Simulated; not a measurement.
# Ge2Ag2Ho2, r2SCAN: a self-consistent calculation at fixed positions

Program: an electronic-structure code (development build), plane waves with its own PAW datasets. The cell is a known structure type with other elements put in, at an estimated volume. It was generated, and needn't be a real material.

## Input

Lengths are in Å, energies in eV and positions fractional. Keys for the starting density, mixing and convergence are left out.

```yaml
crystal:
  lattice:
    - [2.216965, 3.839896, 0.0]
    - [-2.216965, 3.839896, 0.0]
    - [0.0, 0.0, 7.680764]
  atoms:
    - { symbol: Ge, position: [0.3333, 0.3334, 0.4582] }
    - { symbol: Ge, position: [0.6666, 0.6667, 0.9582] }
    - { symbol: Ag, position: [0.3333, 0.3334, 0.0014] }
    - { symbol: Ag, position: [0.6666, 0.6667, 0.5014] }
    - { symbol: Ho, position: [0.0, 0.0, 0.25] }
    - { symbol: Ho, position: [0.0, 0.0, 0.75] }
kpoints:
  mp_grid: { grid: [5, 5, 3], shift: [0.0, 0.0, 0.0] }
magnetization:
  spin_polarized: false
scf:
  occupations: { method: fermi_dirac }
  lower_state_search: standard
hamiltonian:
  pseudopotentials: { kind: paw }
  xc: r2scan
basis:
  ecutwfc: 500
```

## Result

- Free energy: -46473.1195 eV per cell, -7745.5199 eV per atom (its zero depends on the PAW datasets)
- Energy extrapolated to zero smearing: -46472.7279 eV per cell
- Valence electrons: 108
- k-points at the start of the run: 24
- Spin: not polarised

Electrons near each atom are the smooth valence density's integral over a sphere (radii in Å: Ge 1.40, Ag 1.40, Ho 1.40). The spheres may overlap, only waves up to 11 Å⁻¹ are summed, and the values aren't ionic charges.

| Atom | Electrons |
|---|---|
| Ge 1 | 13.08 |
| Ge 2 | 13.08 |
| Ag 3 | 18.28 |
| Ag 4 | 18.28 |
| Ho 5 | 18.82 |
| Ho 6 | 18.82 |

Long-wave Fourier components of the smooth valence density, as the integral over the cell of the density times exp(-iG·r), in electrons:

| h k l | d, Å | Re | Im |
|---|---|---|---|
| 0 0 2 | 3.840 | 17.1 | 10.6 |
| 1 0 0 | 3.840 | 5.49 | -0.01 |
| 0 1 0 | 3.840 | 5.49 | 0.01 |
| 1 1 0 | 3.840 | 5.51 | 0.00 |
| 1 0 1 | 3.435 | -4.96 | -6.41 |
| 1 0 -1 | 3.435 | 4.96 | -6.41 |
| 0 1 1 | 3.435 | -4.96 | -6.41 |
| 0 1 -1 | 3.435 | 4.96 | -6.41 |
| 1 1 1 | 3.435 | 4.96 | 6.41 |
| 1 1 -1 | 3.435 | -4.96 | 6.41 |
| 1 0 2 | 2.715 | -44.7 | -4.38 |
| 1 0 -2 | 2.715 | -44.7 | 4.37 |
| 0 1 2 | 2.715 | -44.7 | -4.37 |
| 0 1 -2 | 2.715 | -44.7 | 4.38 |

This state isn't known to be the ground state. Spin polarisation was switched off, and a magnetic state may lie much lower.
